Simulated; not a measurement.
# CaCs2F6, PBE: a self-consistent calculation at fixed positions

Program: an electronic-structure code (development build), plane waves with its own PAW datasets. The cell is a known structure type with other elements put in, at an estimated volume. It was generated, and needn't be a real material.

## Input

Lengths are in Å, energies in eV and positions fractional. Keys for the starting density, mixing and convergence are left out.

```yaml
crystal:
  lattice:
    - [3.28007, 5.681245, 0.0]
    - [-3.28007, 5.681245, 0.0]
    - [0.0, 0.0, 5.133129]
  atoms:
    - { symbol: Ca, position: [0.0, 0.0, 0.0] }
    - { symbol: Cs, position: [0.3333, 0.3334, 0.692] }
    - { symbol: Cs, position: [0.6667, 0.6666, 0.308] }
    - { symbol: F, position: [0.16, 0.68, 0.198] }
    - { symbol: F, position: [0.16, 0.16, 0.198] }
    - { symbol: F, position: [0.68, 0.16, 0.198] }
    - { symbol: F, position: [0.84, 0.32, 0.802] }
    - { symbol: F, position: [0.32, 0.84, 0.802] }
    - { symbol: F, position: [0.84, 0.84, 0.802] }
kpoints:
  mp_grid: { grid: [3, 3, 4], shift: [0.0, 0.0, 0.0] }
magnetization:
  spin_polarized: false
scf:
  occupations: { method: fermi_dirac }
  lower_state_search: "off"
hamiltonian:
  pseudopotentials: { kind: paw }
  xc: pbe
basis:
  ecutwfc: 420
```

## Result

- Free energy: -18012.9421 eV per cell, -2001.4380 eV per atom (its zero depends on the PAW datasets)
- Energy extrapolated to zero smearing: -18012.6639 eV per cell
- Valence electrons: 70
- k-points at the start of the run: 14
- Spin: not polarised

Electrons near each atom are the smooth valence density's integral over a sphere (radii in Å: Ca 1.40, Cs 1.40, F 0.96). The spheres may overlap, only waves up to 11 Å⁻¹ are summed, and the values aren't ionic charges.

| Atom | Electrons |
|---|---|
| Ca 1 | 9.20 |
| Cs 2 | 6.68 |
| Cs 3 | 6.68 |
| F 4 | 6.58 |
| F 5 | 6.58 |
| F 6 | 6.58 |
| F 7 | 6.58 |
| F 8 | 6.58 |
| F 9 | 6.58 |

Long-wave Fourier components of the smooth valence density, as its integral over the cell times exp(-iG·r), in electrons:

| h k l | d, Å | Re | Im |
|---|---|---|---|
| 0 1 0 | 5.681 | 10.3 | 0.00 |
| 1 0 0 | 5.681 | 10.3 | 0.00 |
| 1 1 0 | 5.681 | 10.3 | 0.00 |
| 0 0 1 | 5.133 | 16.2 | 0.00 |
| 0 1 1 | 3.809 | 8.91 | 0.00 |
| 0 1 -1 | 3.809 | 12.7 | 0.00 |
| 1 0 1 | 3.809 | 8.91 | 0.00 |
| 1 0 -1 | 3.809 | 12.7 | 0.00 |
| 1 1 1 | 3.809 | 12.7 | 0.00 |
| 1 1 -1 | 3.809 | 8.91 | 0.00 |
| 1 -1 0 | 3.280 | 1.94 | 0.00 |
| 1 2 0 | 3.280 | 1.94 | 0.00 |
| 2 1 0 | 3.280 | 1.94 | 0.00 |
| 0 2 0 | 2.841 | -13.0 | 0.00 |

This state isn't known to be the ground state.
